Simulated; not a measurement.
# SrN2C, PBE: a self-consistent calculation at fixed positions

Program: an electronic-structure code (development build), plane waves with its own PAW datasets. The cell is strained, with displaced atoms. It was generated, and needn't be a real material.

## Input

Lengths are in Å, energies in eV and positions fractional. Keys for the starting density, mixing and convergence are left out.

```yaml
crystal:
  lattice:
    - [1.889337, 3.241007, 0.008563]
    - [-1.975931, 3.291002, -0.059491]
    - [-1.861264, 1.076591, 4.968853]
  atoms:
    - { symbol: Sr, position: [0.502167, 0.974553, 0.514942] }
    - { symbol: "N", position: [0.058329, 0.83995, 0.212158] }
    - { symbol: "N", position: [0.929737, 0.168128, 0.751329] }
    - { symbol: C, position: [0.013198, 0.03225, 0.992914] }
kpoints:
  mp_grid: { grid: [6, 6, 4], shift: [0.5, 0.5, 0.0] }
magnetization:
  spin_polarized: false
scf:
  occupations: { method: gaussian, width: 0.05 }
  lower_state_search: "off"
hamiltonian:
  pseudopotentials: { kind: paw }
  xc: pbe
basis:
  ecutwfc: 420
```

## Result

- Free energy: -4565.5996 eV per cell, -1141.3999 eV per atom (its zero depends on the PAW datasets)
- Energy extrapolated to zero smearing: -4565.5996 eV per cell
- Valence electrons: 24
- k-points at the start of the run: 72
- Spin: not polarised

Electrons near each atom are the smooth valence density's integral over a sphere (radii in Å: Sr 1.40, N 1.02, C 1.06). The spheres may overlap, only waves up to 11 Å⁻¹ are summed, and the values aren't ionic charges.

| Atom | Electrons |
|---|---|
| Sr 1 | 8.13 |
| N 2 | 5.56 |
| N 3 | 5.45 |
| C 4 | 5.71 |

Long-wave Fourier components of the smooth valence density, as the integral over the cell of the density times exp(-iG·r), in electrons:

| h k l | d, Å | Re | Im |
|---|---|---|---|
| 0 0 1 | 5.009 | -3.01 | 0.96 |
| 0 1 1 | 3.256 | 4.07 | -0.09 |
| 1 0 0 | 3.226 | 4.12 | 0.14 |
| 1 1 0 | 3.200 | 3.25 | -1.30 |
| 0 1 0 | 3.113 | 10.8 | 0.23 |
| 1 0 -1 | 2.988 | 10.3 | -0.18 |
| 1 1 1 | 2.979 | 11.5 | 0.36 |
| 0 0 2 | 2.504 | -0.34 | -1.89 |
| 1 0 1 | 2.501 | 3.71 | -0.70 |
| 1 1 -1 | 2.482 | 2.30 | 0.64 |
| 0 1 2 | 2.460 | 3.54 | -0.61 |
| 0 1 -1 | 2.284 | -5.74 | -0.52 |
| 1 1 2 | 2.195 | -4.69 | -0.91 |
| 1 0 -2 | 2.194 | -5.39 | 0.06 |

This state isn't known to be the ground state.
